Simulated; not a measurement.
# Rb3Cl6Sc, a composed functional: a self-consistent calculation at fixed positions

Program: an electronic-structure code (development build), plane waves with its own PAW datasets. The cell is strained, with displaced atoms. It was generated, and needn't be a real material.

## Input

Lengths are in Å, energies in eV and positions fractional. Keys for the starting density, mixing and convergence are left out.

```yaml
crystal:
  lattice:
    - [0.17765, 5.379263, 5.489237]
    - [5.439802, 0.137465, 5.529422]
    - [5.443493, 5.423139, 0.133774]
  atoms:
    - { symbol: Rb, position: [0.254174, 0.262491, 0.235503] }
    - { symbol: Rb, position: [0.758904, 0.763044, 0.731477] }
    - { symbol: Rb, position: [0.468871, 0.512129, 0.502711] }
    - { symbol: Cl, position: [0.247429, 0.757695, 0.744803] }
    - { symbol: Cl, position: [0.756598, 0.24436, 0.773925] }
    - { symbol: Cl, position: [0.763936, 0.203865, 0.245067] }
    - { symbol: Cl, position: [0.213313, 0.787129, 0.225935] }
    - { symbol: Cl, position: [0.777626, 0.748163, 0.227324] }
    - { symbol: Cl, position: [0.230792, 0.246258, 0.759] }
    - { symbol: Sc, position: [0.033022, 0.988608, 0.986337] }
kpoints:
  mp_grid: { grid: [3, 3, 3], shift: [0.5, 0.5, 0.5] }
magnetization:
  spin_polarized: false
scf:
  occupations: { method: fermi_dirac }
  lower_state_search: "off"
hamiltonian:
  pseudopotentials: { kind: paw }
  xc: { exchange: r2scan, correlation: pbesol }
basis:
  ecutwfc: 500
```

## Result

- Free energy: -18539.9668 eV per cell, -1853.9967 eV per atom (its zero depends on the PAW datasets)
- Energy extrapolated to zero smearing: -18539.9668 eV per cell
- Valence electrons: 80
- k-points at the start of the run: 14
- Spin: not polarised

Electrons near each atom are the smooth valence density's integral over a sphere (radii in Å: Rb 1.40, Cl 1.28, Sc 1.40). The spheres may overlap, only waves up to 11 Å⁻¹ are summed, and the values aren't ionic charges.

| Atom | Electrons |
|---|---|
| Rb 1 | 7.44 |
| Rb 2 | 7.44 |
| Rb 3 | 7.62 |
| Cl 4 | 6.31 |
| Cl 5 | 6.26 |
| Cl 6 | 6.28 |
| Cl 7 | 6.36 |
| Cl 8 | 6.26 |
| Cl 9 | 6.30 |
| Sc 10 | 9.51 |

Long-wave Fourier components of the smooth valence density, as its integral over the cell times exp(-iG·r), in electrons:

| h k l | d, Å | Re | Im |
|---|---|---|---|
| 1 1 1 | 6.380 | 5.84 | -0.89 |
| 0 0 1 | 6.174 | 4.73 | 0.91 |
| 0 1 0 | 6.164 | 5.65 | 1.21 |
| 1 0 0 | 6.104 | 6.10 | -2.97 |
| 1 1 0 | 5.440 | 13.7 | 2.30 |
| 0 1 1 | 5.348 | 13.7 | -1.76 |
| 1 0 1 | 5.330 | 14.0 | -1.60 |
| 1 2 1 | 3.876 | 14.7 | -4.38 |
| 1 1 2 | 3.840 | 14.6 | 1.00 |
| 2 1 1 | 3.839 | 14.2 | -1.04 |
| 0 1 -1 | 3.776 | 14.1 | -0.43 |
| 1 0 -1 | 3.755 | 13.6 | -0.41 |
| 1 -1 0 | 3.713 | 14.0 | -0.87 |
| 2 2 1 | 3.324 | 3.56 | -2.02 |

This state isn't known to be the ground state.
